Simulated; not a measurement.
# Ba2MgNb2O9, r2SCAN: a self-consistent calculation at fixed positions

Program: an electronic-structure code (development build), plane waves with its own PAW datasets. The cell is a crystal's, with a point defect. It was generated, and needn't be a real material.

## Input

Lengths are in Å, energies in eV and positions fractional. Keys for the starting density, mixing and convergence are left out.

```yaml
crystal:
  lattice:
    - [5.92792, -0.010938, 0.042151]
    - [-2.973432, 5.099309, 0.048456]
    - [0.051728, 0.098529, 7.249951]
  atoms:
    - { symbol: Ba, position: [0.321911, 0.678472, 0.697429] }
    - { symbol: Ba, position: [0.009304, 0.985462, 0.018647] }
    - { symbol: Mg, position: [0.995307, 0.961182, 0.500908] }
    - { symbol: Nb, position: [0.309862, 0.670081, 0.164351] }
    - { symbol: Nb, position: [0.671852, 0.343405, 0.802835] }
    - { symbol: O, position: [0.521592, 0.030059, 0.008359] }
    - { symbol: O, position: [0.014763, 0.474663, 0.99255] }
    - { symbol: O, position: [0.505322, 0.530545, 0.01884] }
    - { symbol: O, position: [0.172674, 0.31387, 0.355108] }
    - { symbol: O, position: [0.676702, 0.826445, 0.34109] }
    - { symbol: O, position: [0.140378, 0.83227, 0.323883] }
    - { symbol: O, position: [0.374878, 0.219632, 0.678838] }
    - { symbol: O, position: [0.845206, 0.681969, 0.694881] }
    - { symbol: O, position: [0.853768, 0.171496, 0.697987] }
kpoints:
  mp_grid: { grid: [4, 4, 3], shift: [0.0, 0.0, 0.0] }
magnetization:
  spin_polarized: false
scf:
  occupations: { method: tetrahedron }
  lower_state_search: "off"
hamiltonian:
  pseudopotentials: { kind: paw }
  xc: r2scan
basis:
  ecutwfc: 500
```

## Result

- Free energy: -28111.4123 eV per cell, -2007.9580 eV per atom (its zero depends on the PAW datasets)
- Valence electrons: 110
- k-points at the start of the run: 26
- Spin: not polarised

Electrons near each atom are the smooth valence density's integral over a sphere (radii in Å: Ba 1.40, Mg 1.40, Nb 1.40, O 0.95). The spheres may overlap, only waves up to 11 Å⁻¹ are summed, and the values aren't ionic charges.

| Atom | Electrons |
|---|---|
| Ba 1 | 7.37 |
| Ba 2 | 7.37 |
| Mg 3 | 9.73 |
| Nb 4 | 11.29 |
| Nb 5 | 12.07 |
| O 6 | 5.65 |
| O 7 | 5.70 |
| O 8 | 5.64 |
| O 9 | 5.46 |
| O 10 | 5.48 |
| O 11 | 5.65 |
| O 12 | 5.77 |
| O 13 | 5.79 |
| O 14 | 5.65 |

Long-wave Fourier components of the smooth valence density, as its integral over the cell times exp(-iG·r), in electrons:

| h k l | d, Å | Re | Im |
|---|---|---|---|
| 0 0 1 | 7.247 | 7.25 | 8.39 |
| 1 -1 0 | 5.132 | 2.87 | 2.44 |
| 1 0 0 | 5.114 | 4.66 | -5.05 |
| 0 1 0 | 5.092 | 0.83 | 7.32 |
| 1 0 1 | 4.231 | -29.8 | -2.73 |
| 0 1 1 | 4.221 | 5.50 | -7.10 |
| 1 -1 -1 | 4.191 | -29.9 | 5.50 |
| 1 -1 1 | 4.186 | -0.32 | -2.23 |
| 1 0 -1 | 4.128 | 5.32 | 3.90 |
| 0 1 -1 | 4.114 | -29.6 | 3.42 |
| 0 0 2 | 3.624 | -3.89 | -4.03 |
| 1 0 2 | 2.994 | 1.64 | 2.59 |
| 0 1 2 | 2.991 | 13.3 | 2.38 |
| 2 -1 0 | 2.964 | 13.4 | 1.42 |

This state isn't known to be the ground state.
